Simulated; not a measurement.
# ErB2Ir3, r2SCAN: a self-consistent calculation at fixed positions

Program: an electronic-structure code (development build), plane waves with its own PAW datasets. The cell is a known structure type with other elements put in, then strained and with its atoms displaced. It was generated, and needn't be a real material.

## Input

Lengths are in Å, energies in eV and positions fractional. Keys for the starting density, mixing and convergence are left out.

```yaml
crystal:
  lattice:
    - [2.546488, 4.563143, 0.062485]
    - [-2.61541, 4.602935, -0.027166]
    - [0.054156, 0.012318, 3.269176]
  atoms:
    - { symbol: Er, position: [0.963666, 0.057235, 0.01135] }
    - { symbol: B, position: [0.301639, 0.357266, 0.025792] }
    - { symbol: B, position: [0.714709, 0.619897, 0.952952] }
    - { symbol: Ir, position: [0.512061, 0.480259, 0.463156] }
    - { symbol: Ir, position: [0.488103, 0.031048, 0.515217] }
    - { symbol: Ir, position: [0.000401, 0.541835, 0.499051] }
kpoints:
  mp_grid: { grid: [4, 4, 6], shift: [0.5, 0.0, 0.0] }
magnetization:
  spin_polarized: false
scf:
  occupations: { method: fermi_dirac }
  lower_state_search: standard
hamiltonian:
  pseudopotentials: { kind: paw }
  xc: r2scan
basis:
  ecutwfc: 500
```

## Result

- Free energy: -48258.1686 eV per cell, -8043.0281 eV per atom (its zero depends on the PAW datasets)
- Energy extrapolated to zero smearing: -48257.9647 eV per cell
- Valence electrons: 79
- k-points at the start of the run: 48
- Spin: not polarised

Electrons near each atom are the smooth valence density's integral over a sphere (radii in Å: Er 1.40, B 1.15, Ir 1.40). The spheres may overlap, only waves up to 11 Å⁻¹ are summed, and the values aren't ionic charges.

| Atom | Electrons |
|---|---|
| Er 1 | 20.18 |
| B 2 | 3.37 |
| B 3 | 3.18 |
| Ir 4 | 16.57 |
| Ir 5 | 16.44 |
| Ir 6 | 16.81 |

Long-wave Fourier components of the smooth valence density, as its integral over the cell times exp(-iG·r), in electrons:

| h k l | d, Å | Re | Im |
|---|---|---|---|
| 1 1 0 | 4.582 | 2.76 | 3.37 |
| 0 1 0 | 4.526 | 0.92 | -7.32 |
| 1 0 0 | 4.466 | 3.04 | 4.09 |
| 0 0 1 | 3.268 | -13.7 | -2.41 |
| 0 1 -1 | 2.682 | 20.3 | -6.27 |
| 1 0 1 | 2.680 | 20.8 | 3.26 |
| 1 1 1 | 2.671 | 21.1 | -9.40 |
| 1 1 -1 | 2.651 | 20.2 | -1.64 |
| 1 2 0 | 2.647 | 4.33 | -9.16 |
| 0 1 1 | 2.617 | 18.3 | -2.44 |
| 2 1 0 | 2.611 | 6.61 | 3.36 |
| 1 0 -1 | 2.596 | 20.4 | 2.79 |
| 1 -1 0 | 2.580 | 4.42 | 0.82 |
| 2 2 0 | 2.291 | 30.9 | -7.69 |

This state isn't known to be the ground state.
